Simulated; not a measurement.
# V8P8, a composed functional: a self-consistent calculation at fixed positions

Program: an electronic-structure code (development build), plane waves with its own PAW datasets. The cell is a slab in vacuum. It was generated, and needn't be a real material.

## Input

Lengths are in Å, energies in eV and positions fractional. Keys for the starting density, mixing and convergence are left out.

```yaml
crystal:
  lattice:
    - [5.320349, 0.0, 0.0]
    - [0.007361, -6.121167, 0.0]
    - [0.0, 0.0, 21.79329116]
  atoms:
    - { symbol: V, position: [0.218345, 0.95073, 0.39352976] }
    - { symbol: V, position: [0.761656, 0.957874, 0.46533434] }
    - { symbol: V, position: [0.22638, 0.003138, 0.55280091] }
    - { symbol: V, position: [0.752151, 0.982138, 0.60825658] }
    - { symbol: V, position: [0.300578, 0.478088, 0.40125003] }
    - { symbol: V, position: [0.708966, 0.496652, 0.47025308] }
    - { symbol: V, position: [0.234192, 0.494604, 0.53807161] }
    - { symbol: V, position: [0.724971, 0.497252, 0.59812297] }
    - { symbol: P, position: [0.576598, 0.20091, 0.39002829] }
    - { symbol: P, position: [0.110897, 0.234817, 0.46413332] }
    - { symbol: P, position: [0.606035, 0.272117, 0.53762871] }
    - { symbol: P, position: [0.07664, 0.223981, 0.60997171] }
    - { symbol: P, position: [0.928303, 0.704067, 0.39901993] }
    - { symbol: P, position: [0.427613, 0.741815, 0.47072551] }
    - { symbol: P, position: [0.874138, 0.706819, 0.53905466] }
    - { symbol: P, position: [0.371206, 0.753545, 0.59622547] }
kpoints:
  mp_grid: { grid: [4, 3, 1], shift: [0.5, 0.5, 0.0] }
magnetization:
  spin_polarized: false
scf:
  occupations: { method: fermi_dirac }
  lower_state_search: "off"
hamiltonian:
  pseudopotentials: { kind: paw }
  xc:
    exchange: { pbe: { weight: 1.0, kappa: 0.685, mu: 0.1047 } }
    correlation: lyp
efield:
  axis: 3
  dipole_correction: true
basis:
  ecutwfc: 420
```

## Result

- Free energy: -28875.0585 eV per cell, -1804.6912 eV per atom (its zero depends on the PAW datasets)
- Energy extrapolated to zero smearing: -28874.7922 eV per cell
- Valence electrons: 144
- k-points at the start of the run: 6
- Spin: not polarised

Electrons near each atom are the smooth valence density's integral over a sphere (radii in Å: V 1.40, P 1.39). The spheres may overlap, only waves up to 11 Å⁻¹ are summed, and the values aren't ionic charges.

| Atom | Electrons |
|---|---|
| V 1 | 12.42 |
| V 2 | 12.74 |
| V 3 | 13.21 |
| V 4 | 12.32 |
| V 5 | 12.56 |
| V 6 | 13.31 |
| V 7 | 12.98 |
| V 8 | 13.06 |
| P 9 | 4.64 |
| P 10 | 4.94 |
| P 11 | 5.52 |
| P 12 | 5.10 |
| P 13 | 4.94 |
| P 14 | 5.40 |
| P 15 | 5.76 |
| P 16 | 5.37 |

Long-wave Fourier components of the smooth valence density, as the integral over the cell of the density times exp(-iG·r), in electrons:

| h k l | d, Å | Re | Im |
|---|---|---|---|
| 0 0 1 | 21.793 | -126 | 2.37 |
| 0 0 2 | 10.897 | 79.1 | -4.19 |
| 0 0 3 | 7.264 | -24.9 | 5.03 |
| 0 1 0 | 6.121 | -1.63 | 5.15 |
| 0 1 1 | 5.893 | 4.03 | -3.67 |
| 0 1 -1 | 5.893 | 1.53 | -5.76 |
| 0 0 4 | 5.448 | -16.4 | -4.66 |
| 0 1 2 | 5.337 | -7.45 | 1.98 |
| 0 1 -2 | 5.337 | -3.34 | 4.94 |
| 1 0 0 | 5.320 | -2.14 | 0.30 |
| 1 0 1 | 5.169 | -10.5 | 0.89 |
| 1 0 -1 | 5.169 | 14.5 | -2.26 |
| 1 0 2 | 4.781 | 15.5 | -0.71 |
| 1 0 -2 | 4.781 | -18.5 | 4.29 |

This state isn't known to be the ground state.
